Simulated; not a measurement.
# PbNbC3, BLYP +U: a self-consistent calculation at fixed positions

Program: an electronic-structure code (development build), plane waves with its own PAW datasets. The cell is a known structure type with other elements put in, at an estimated volume. It was generated, and needn't be a real material.

## Input

Lengths are in Å, energies in eV and positions fractional. Keys for the starting density, mixing and convergence are left out.

```yaml
crystal:
  lattice:
    - [3.93929461, 0.0, 0.0]
    - [0.0, 3.93929461, 0.0]
    - [0.0, 0.0, 3.93929461]
  atoms:
    - { symbol: Pb, position: [0.0, 0.0, 0.0] }
    - { symbol: Nb, position: [0.5, 0.5, 0.5] }
    - { symbol: C, position: [0.0, 0.5, 0.5] }
    - { symbol: C, position: [0.5, 0.0, 0.5] }
    - { symbol: C, position: [0.5, 0.5, 0.0] }
kpoints:
  mp_grid: { grid: [5, 5, 5], shift: [0.0, 0.0, 0.0] }
magnetization:
  spin_polarized: false
scf:
  occupations: { method: cold, width: 0.0144 }
  lower_state_search: "off"
hamiltonian:
  pseudopotentials: { kind: paw }
  xc: blyp
  hubbard:
    projectors: all-electron-ortho-atomic
    sites: [{ species: Nb, l: d, u_eff: 3.36 }]
basis:
  ecutwfc: 420
```

## Result

- Free energy: -17240.2035 eV per cell, -3448.0407 eV per atom (its zero depends on the PAW datasets)
- Energy extrapolated to zero smearing: -17240.2038 eV per cell
- Valence electrons: 39
- k-points at the start of the run: 10
- Spin: not polarised

Electrons near each atom are the smooth valence density's integral over a sphere (radii in Å: Pb 1.40, Nb 1.40, C 1.06). The spheres may overlap, only waves up to 11 Å⁻¹ are summed, and the values aren't ionic charges.

| Atom | Electrons |
|---|---|
| Pb 1 | 12.01 |
| Nb 2 | 12.84 |
| C 3 | 3.86 |
| C 4 | 3.86 |
| C 5 | 3.86 |

Eigenvalues of the Hubbard occupation matrices (for one spin):

- Nb 2 4d: 0.33 0.33 0.33 0.51 0.51

Long-wave Fourier components of the smooth valence density, as its integral over the cell times exp(-iG·r), in electrons:

| h k l | d, Å | Re | Im |
|---|---|---|---|
| 0 0 1 | 3.939 | -2.28 | 0.00 |
| 0 1 0 | 3.939 | -2.28 | 0.00 |
| 1 0 0 | 3.939 | -2.28 | 0.00 |
| 0 1 1 | 2.785 | 11.0 | 0.00 |
| 0 1 -1 | 2.785 | 11.0 | 0.00 |
| 1 0 1 | 2.785 | 11.0 | 0.00 |
| 1 0 -1 | 2.785 | 11.0 | 0.00 |
| 1 1 0 | 2.785 | 11.0 | 0.00 |
| 1 -1 0 | 2.785 | 11.0 | 0.00 |
| 1 1 1 | 2.274 | 5.42 | 0.00 |
| 1 1 -1 | 2.274 | 5.42 | 0.00 |
| 1 -1 1 | 2.274 | 5.42 | 0.00 |
| 1 -1 -1 | 2.274 | 5.42 | 0.00 |
| 0 0 2 | 1.970 | 11.4 | 0.00 |

This state isn't known to be the ground state.
